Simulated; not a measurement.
# ClPd4Sb2, PBE with spin-orbit coupling: a self-consistent calculation at fixed positions

Program: an electronic-structure code (development build), plane waves with its own PAW datasets. The cell is a known structure type with other elements put in, at an estimated volume. It was generated, and needn't be a real material.

## Input

Lengths are in Å, energies in eV and positions fractional. Keys for the starting density, mixing and convergence are left out.

```yaml
crystal:
  lattice:
    - [2.21115121, 3.82981887, 0.0]
    - [-2.21115121, 3.82981887, 0.0]
    - [0.0, -2.55321225, 7.70424538]
  atoms:
    - { symbol: Cl, position: [0.0, 0.0, 0.0] }
    - { symbol: Pd, position: [0.14196, 0.14196, 0.42588], spin: 1, spin_axis: [0.0, -0.31458, 0.94923] }
    - { symbol: Pd, position: [0.85804, 0.85804, 0.57412], spin: 1, spin_axis: [0.0, -0.31458, 0.94923] }
    - { symbol: Pd, position: [0.43411, 0.43411, 0.30233], spin: 1, spin_axis: [0.0, -0.31458, 0.94923] }
    - { symbol: Pd, position: [0.56589, 0.56589, 0.69767], spin: 1, spin_axis: [0.0, -0.31458, 0.94923] }
    - { symbol: Sb, position: [0.25634, 0.25634, 0.76902] }
    - { symbol: Sb, position: [0.74366, 0.74366, 0.23098] }
kpoints:
  mp_grid: { grid: [5, 5, 3], shift: [0.5, 0.5, 0.5] }
magnetization:
  noncollinear: true
  spin_orbit: true
scf:
  occupations: { method: fermi_dirac }
hamiltonian:
  pseudopotentials: { kind: paw_fr }
  xc: pbe
basis:
  ecutwfc: 420
```

## Result

- Free energy: -41954.3887 eV per cell, -5993.4841 eV per atom (its zero depends on the PAW datasets)
- Energy extrapolated to zero smearing: -41954.3199 eV per cell
- Valence electrons: 109
- k-points at the start of the run: 24
- Spin: spinor wavefunctions, with every site's spin moment under 0.01 μB

Electrons near each atom are the smooth valence density's integral over a sphere (radii in Å: Cl 1.28, Pd 1.40, Sb 1.40). The spheres may overlap, only waves up to 11 Å⁻¹ are summed, and the values aren't ionic charges.

| Atom | Electrons |
|---|---|
| Cl 1 | 6.17 |
| Pd 2 | 17.37 |
| Pd 3 | 17.37 |
| Pd 4 | 17.44 |
| Pd 5 | 17.44 |
| Sb 6 | 13.17 |
| Sb 7 | 13.17 |

Long-wave Fourier components of the smooth valence density, as its integral over the cell times exp(-iG·r), in electrons:

| h k l | d, Å | Re | Im |
|---|---|---|---|
| 0 0 1 | 7.704 | -31.2 | 0.00 |
| 0 0 2 | 3.852 | -21.2 | 0.00 |
| 0 1 0 | 3.778 | -4.09 | 0.00 |
| 1 0 0 | 3.778 | -4.09 | 0.00 |
| 1 1 -1 | 3.778 | -4.09 | 0.00 |
| 0 1 -1 | 3.635 | -3.49 | 0.00 |
| 1 0 -1 | 3.635 | -3.49 | 0.00 |
| 1 1 0 | 3.635 | -3.49 | 0.00 |
| 0 1 1 | 3.192 | -2.13 | 0.00 |
| 1 0 1 | 3.192 | -2.13 | 0.00 |
| 1 1 -2 | 3.192 | -2.14 | 0.00 |
| 0 1 -2 | 2.949 | 5.34 | 0.00 |
| 1 0 -2 | 2.949 | 5.34 | 0.00 |
| 1 1 1 | 2.949 | 5.34 | 0.00 |

This state isn't known to be the ground state.
